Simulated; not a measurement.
# La8Mg23, LDA: a self-consistent calculation at fixed positions

Program: an electronic-structure code (development build), plane waves with its own PAW datasets. The cell is a crystal's, with a point defect. It was generated, and needn't be a real material.

## Input

Lengths are in Å, energies in eV and positions fractional. Keys for the starting density, mixing and convergence are left out.

```yaml
crystal:
  lattice:
    - [0.313907, 7.726145, 7.284962]
    - [7.721577, 0.049915, 7.548954]
    - [7.45506, 7.723621, 0.316432]
  atoms:
    - { symbol: La, position: [0.001052, 0.999736, 0.004197] }
    - { symbol: La, position: [0.009527, 0.987626, 0.498285] }
    - { symbol: La, position: [0.984708, 0.499551, 0.994359] }
    - { symbol: La, position: [0.004684, 0.50429, 0.482073] }
    - { symbol: La, position: [0.499553, 0.005721, 0.015588] }
    - { symbol: La, position: [0.486678, 0.018618, 0.492098] }
    - { symbol: La, position: [0.517277, 0.484457, 0.013122] }
    - { symbol: La, position: [0.524631, 0.505367, 0.472477] }
    - { symbol: Mg, position: [0.243793, 0.275349, 0.254716] }
    - { symbol: Mg, position: [0.237923, 0.230845, 0.767332] }
    - { symbol: Mg, position: [0.265662, 0.728376, 0.265025] }
    - { symbol: Mg, position: [0.244852, 0.78205, 0.739165] }
    - { symbol: Mg, position: [0.735403, 0.273985, 0.223804] }
    - { symbol: Mg, position: [0.743876, 0.265026, 0.764623] }
    - { symbol: Mg, position: [0.745523, 0.763644, 0.247387] }
    - { symbol: Mg, position: [0.769458, 0.74651, 0.749991] }
    - { symbol: Mg, position: [0.116904, 0.119491, 0.14461] }
    - { symbol: Mg, position: [0.116266, 0.13194, 0.623509] }
    - { symbol: Mg, position: [0.124763, 0.654654, 0.108979] }
    - { symbol: Mg, position: [0.126285, 0.642216, 0.603749] }
    - { symbol: Mg, position: [0.609434, 0.150602, 0.100756] }
    - { symbol: Mg, position: [0.626764, 0.139941, 0.621841] }
    - { symbol: Mg, position: [0.654123, 0.613088, 0.113801] }
    - { symbol: Mg, position: [0.633651, 0.603342, 0.655746] }
    - { symbol: Mg, position: [0.390457, 0.365144, 0.38824] }
    - { symbol: Mg, position: [0.37021, 0.388734, 0.87697] }
    - { symbol: Mg, position: [0.369221, 0.868736, 0.395878] }
    - { symbol: Mg, position: [0.373235, 0.879964, 0.861511] }
    - { symbol: Mg, position: [0.890986, 0.328291, 0.400408] }
    - { symbol: Mg, position: [0.927257, 0.371699, 0.847905] }
    - { symbol: Mg, position: [0.865897, 0.887049, 0.850651] }
kpoints:
  mp_grid: { grid: [2, 2, 2], shift: [0.5, 0.5, 0.0] }
magnetization:
  spin_polarized: false
scf:
  occupations: { method: fermi_dirac, width: 0.0411 }
  lower_state_search: "off"
hamiltonian:
  pseudopotentials: { kind: paw }
  xc: lda
basis:
  ecutwfc: 420
```

## Result

- Free energy: -92345.6289 eV per cell, -2978.8913 eV per atom (its zero depends on the PAW datasets)
- Energy extrapolated to zero smearing: -92345.5747 eV per cell
- Valence electrons: 318
- k-points at the start of the run: 4
- Spin: not polarised

Electrons near each atom are the smooth valence density's integral over a sphere (radii in Å: La 1.40, Mg 1.40). The spheres may overlap, only waves up to 11 Å⁻¹ are summed, and the values aren't ionic charges.

| Atom | Electrons |
|---|---|
| La 1 | 8.25 |
| La 2 | 8.33 |
| La 3 | 8.29 |
| La 4 | 8.26 |
| La 5 | 8.26 |
| La 6 | 8.25 |
| La 7 | 8.30 |
| La 8 | 8.27 |
| Mg 9 | 8.90 |
| Mg 10 | 8.92 |
| Mg 11 | 8.86 |
| Mg 12 | 8.89 |
| Mg 13 | 8.92 |
| Mg 14 | 8.92 |
| Mg 15 | 8.83 |
| Mg 16 | 8.86 |
| Mg 17 | 8.95 |
| Mg 18 | 8.99 |
| Mg 19 | 8.96 |
| Mg 20 | 8.98 |
| Mg 21 | 9.05 |
| Mg 22 | 8.90 |
| Mg 23 | 9.08 |
| Mg 24 | 8.94 |
| Mg 25 | 9.02 |
| Mg 26 | 8.89 |
| Mg 27 | 9.00 |
| Mg 28 | 8.93 |
| Mg 29 | 8.97 |
| Mg 30 | 9.04 |
| Mg 31 | 8.97 |

Long-wave Fourier components of the smooth valence density, as its integral over the cell times exp(-iG·r), in electrons:

| h k l | d, Å | Re | Im |
|---|---|---|---|
| 1 1 1 | 8.878 | -4.14 | 4.71 |
| 0 1 0 | 8.802 | -6.65 | -11.1 |
| 1 0 0 | 8.374 | -2.63 | -6.14 |
| 0 0 1 | 8.370 | 4.94 | 8.35 |
| 1 0 1 | 7.700 | -4.26 | 20.5 |
| 0 1 1 | 7.414 | -3.10 | 9.99 |
| 1 1 0 | 7.242 | 5.54 | -11.8 |
| 1 2 1 | 5.398 | -8.84 | 2.74 |
| 1 1 2 | 5.356 | 9.81 | 2.17 |
| 1 -1 0 | 5.325 | -7.26 | -10.1 |
| 2 1 1 | 5.293 | -9.23 | -11.5 |
| 0 1 -1 | 5.258 | 6.43 | -5.55 |
| 1 0 -1 | 4.987 | 7.15 | 0.52 |
| 2 1 2 | 4.652 | 14.2 | -6.48 |

This state isn't known to be the ground state.
